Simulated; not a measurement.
# H6Al6Sr, r2SCAN: a self-consistent calculation at fixed positions

Program: an electronic-structure code (development build), plane waves with its own PAW datasets. The system is an isolated atom, molecule or cluster in a periodic box.

## Input

Lengths are in Å, energies in eV and positions fractional. Keys for the starting density, mixing and convergence are left out.

```yaml
crystal:
  lattice:
    - [14.320056, 0.0, 0.0]
    - [0.0, 12.858778, 0.0]
    - [0.0, 0.0, 13.302687]
  atoms:
    - { symbol: H, position: [0.424056463, 0.393350553, 0.343786919] }
    - { symbol: Al, position: [0.514271578, 0.329274112, 0.30883005] }
    - { symbol: H, position: [0.620989188, 0.648594304, 0.4526282] }
    - { symbol: Al, position: [0.713110804, 0.571837258, 0.411594917] }
    - { symbol: H, position: [0.470577878, 0.606919876, 0.332199075] }
    - { symbol: Al, position: [0.380542178, 0.680508571, 0.367148995] }
    - { symbol: H, position: [0.534448549, 0.385465421, 0.663385795] }
    - { symbol: Al, position: [0.623385565, 0.319491429, 0.630441007] }
    - { symbol: H, position: [0.382078616, 0.350683069, 0.54041101] }
    - { symbol: Al, position: [0.286889196, 0.429739057, 0.57357354] }
    - { symbol: H, position: [0.582893802, 0.606283268, 0.648723244] }
    - { symbol: Al, position: [0.489617671, 0.675716101, 0.69116995] }
    - { symbol: Sr, position: [0.497773191, 0.495818728, 0.493604454] }
kpoints:
  mp_grid: { grid: [1, 1, 1], shift: [0.0, 0.0, 0.0] }
magnetization:
  spin_polarized: false
scf:
  occupations: { method: gaussian, width: 0.0109 }
  lower_state_search: "off"
hamiltonian:
  pseudopotentials: { kind: paw }
  xc: r2scan
basis:
  ecutwfc: 500
```

## Result

- Free energy: -6878.5959 eV per cell, -529.1228 eV per atom (its zero depends on the PAW datasets)
- Energy extrapolated to zero smearing: -6878.5959 eV per cell
- Valence electrons: 34
- k-points at the start of the run: 1
- Spin: not polarised

Electrons near each atom are the smooth valence density's integral over a sphere (radii in Å: H 0.66, Al 1.40, Sr 1.40). The spheres may overlap, only waves up to 11 Å⁻¹ are summed, and the values aren't ionic charges.

| Atom | Electrons |
|---|---|
| H 1 | 0.71 |
| Al 2 | 1.80 |
| H 3 | 0.67 |
| Al 4 | 1.69 |
| H 5 | 0.69 |
| Al 6 | 1.74 |
| H 7 | 0.71 |
| Al 8 | 1.80 |
| H 9 | 0.66 |
| Al 10 | 1.69 |
| H 11 | 0.67 |
| Al 12 | 1.71 |
| Sr 13 | 8.00 |

Long-wave Fourier components of the smooth valence density, as its integral over the cell times exp(-iG·r), in electrons:

| h k l | d, Å | Re | Im |
|---|---|---|---|
| 1 0 0 | 14.320 | -25.3 | 0.08 |
| 0 0 1 | 13.303 | -24.0 | -0.72 |
| 0 1 0 | 12.859 | -23.3 | -0.23 |
| 1 0 1 | 9.746 | 17.2 | 0.65 |
| 1 0 -1 | 9.746 | 18.1 | -0.46 |
| 1 1 0 | 9.568 | 17.7 | 0.22 |
| 1 -1 0 | 9.568 | 17.2 | -0.19 |
| 0 1 1 | 9.245 | 18.5 | 1.00 |
| 0 1 -1 | 9.245 | 17.2 | -0.39 |
| 1 1 1 | 7.767 | -12.4 | -0.85 |
| 1 1 -1 | 7.767 | -13.1 | 0.08 |
| 1 -1 1 | 7.767 | -15.6 | -0.52 |
| 1 -1 -1 | 7.767 | -12.6 | 0.72 |
| 2 0 0 | 7.160 | 11.7 | 0.02 |

This state isn't known to be the ground state.
